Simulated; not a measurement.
# In2Pt, a composed functional: a self-consistent calculation at fixed positions

Program: an electronic-structure code (development build), plane waves with its own PAW datasets. The cell is a crystal's, with a point defect. It was generated, and needn't be a real material.

## Input

Lengths are in Å, energies in eV and positions fractional. Keys for the starting density, mixing and convergence are left out.

```yaml
crystal:
  lattice:
    - [0.024906, 3.117414, 3.246444]
    - [3.230524, -0.014861, 3.286211]
    - [3.242771, 3.169428, -0.027108]
  atoms:
    - { symbol: In, position: [0.017445, 0.978634, 0.010617] }
    - { symbol: In, position: [0.294831, 0.222667, 0.22848] }
    - { symbol: Pt, position: [0.666903, 0.791887, 0.846951] }
kpoints:
  mp_grid: { grid: [5, 5, 5], shift: [0.0, 0.5, 0.5] }
magnetization:
  spin_polarized: false
scf:
  occupations: { method: fermi_dirac, width: 0.099 }
  lower_state_search: "off"
hamiltonian:
  pseudopotentials: { kind: paw }
  xc: { exchange: r2scan, correlation: pbe }
basis:
  ecutwfc: 500
```

## Result

- Free energy: -23757.3020 eV per cell, -7919.1007 eV per atom (its zero depends on the PAW datasets)
- Energy extrapolated to zero smearing: -23757.2822 eV per cell
- Valence electrons: 44
- k-points at the start of the run: 63
- Spin: not polarised

Electrons near each atom are the smooth valence density's integral over a sphere (radii in Å: In 1.40, Pt 1.40). The spheres may overlap, only waves up to 11 Å⁻¹ are summed, and the values aren't ionic charges.

| Atom | Electrons |
|---|---|
| In 1 | 11.81 |
| In 2 | 11.56 |
| Pt 3 | 17.12 |

Long-wave Fourier components of the smooth valence density, as its integral over the cell times exp(-iG·r), in electrons:

| h k l | d, Å | Re | Im |
|---|---|---|---|
| 0 0 1 | 3.750 | 17.5 | 1.19 |
| 0 1 0 | 3.730 | 13.7 | 4.91 |
| 1 1 1 | 3.708 | 4.15 | -3.64 |
| 1 0 0 | 3.669 | -0.18 | 1.70 |
| 1 1 0 | 3.279 | -11.3 | -1.95 |
| 0 1 1 | 3.224 | -7.01 | 7.11 |
| 1 0 1 | 3.150 | -11.4 | 0.73 |
| 1 2 1 | 2.304 | 17.8 | -2.97 |
| 0 1 -1 | 2.296 | 18.8 | 4.04 |
| 1 0 -1 | 2.294 | 14.2 | 4.65 |
| 1 1 2 | 2.267 | 15.6 | -6.12 |
| 2 1 1 | 2.248 | 18.4 | -0.90 |
| 1 -1 0 | 2.240 | 15.7 | 1.70 |
| 1 2 0 | 1.979 | 4.25 | -0.84 |

This state isn't known to be the ground state.
